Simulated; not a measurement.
# N2Mg4F2, PBE: a self-consistent calculation at fixed positions

Program: an electronic-structure code (development build), plane waves with its own PAW datasets. The cell matches entry 1528308 of the Crystallography Open Database, at 0.977 times its volume per atom.

## Input

Lengths are in Å, energies in eV and positions fractional. Keys for the starting density, mixing and convergence are left out.

```yaml
crystal:
  lattice:
    - [0.0, 4.153706, 0.0]
    - [4.153706, 0.0, 0.0]
    - [2.076853, 2.076853, -4.982264]
  atoms:
    - { symbol: "N", position: [0.5, 0.5, 0.0] }
    - { symbol: "N", position: [0.25, 0.75, 0.5] }
    - { symbol: Mg, position: [0.1595, 0.1595, 0.681] }
    - { symbol: Mg, position: [0.9095, 0.4095, 0.181] }
    - { symbol: Mg, position: [0.5905, 0.0905, 0.819] }
    - { symbol: Mg, position: [0.8405, 0.8405, 0.319] }
    - { symbol: F, position: [0.0, 0.0, 0.0] }
    - { symbol: F, position: [0.75, 0.25, 0.5] }
kpoints:
  mp_grid: { grid: [5, 5, 4], shift: [0.5, 0.5, 0.5] }
magnetization:
  spin_polarized: false
scf:
  occupations: { method: fermi_dirac }
  lower_state_search: "off"
hamiltonian:
  pseudopotentials: { kind: paw }
  xc: pbe
basis:
  ecutwfc: 420
```

## Result

- Free energy: -10072.1245 eV per cell, -1259.0156 eV per atom (its zero depends on the PAW datasets)
- Energy extrapolated to zero smearing: -10072.1194 eV per cell
- Valence electrons: 64
- k-points at the start of the run: 30
- Spin: not polarised

Electrons near each atom are the smooth valence density's integral over a sphere (radii in Å: N 1.02, Mg 1.40, F 0.96). The spheres may overlap, only waves up to 11 Å⁻¹ are summed, and the values aren't ionic charges.

| Atom | Electrons |
|---|---|
| N 1 | 4.66 |
| N 2 | 4.66 |
| Mg 3 | 10.71 |
| Mg 4 | 10.71 |
| Mg 5 | 10.71 |
| Mg 6 | 10.71 |
| F 7 | 7.01 |
| F 8 | 7.01 |

Long-wave Fourier components of the smooth valence density, as its integral over the cell times exp(-iG·r), in electrons:

| h k l | d, Å | Re | Im |
|---|---|---|---|
| 0 1 0 | 3.834 | 10.1 | -10.1 |
| 0 1 1 | 3.834 | 10.1 | 10.1 |
| 1 0 0 | 3.834 | 10.1 | 10.1 |
| 1 0 1 | 3.834 | 10.1 | -10.1 |
| 0 1 2 | 2.594 | -11.1 | 11.1 |
| 0 1 -1 | 2.594 | -11.1 | -11.1 |
| 1 0 2 | 2.594 | -11.1 | -11.1 |
| 1 0 -1 | 2.594 | -11.1 | 11.1 |
| 1 1 0 | 2.530 | 4.71 | 0.00 |
| 1 1 2 | 2.530 | 4.71 | 0.00 |
| 1 -1 1 | 2.530 | 4.71 | 0.00 |
| 1 -1 -1 | 2.530 | 4.71 | 0.00 |
| 0 0 2 | 2.491 | -1.44 | 0.00 |
| 0 2 1 | 2.077 | 36.2 | 0.00 |

This state isn't known to be the ground state.
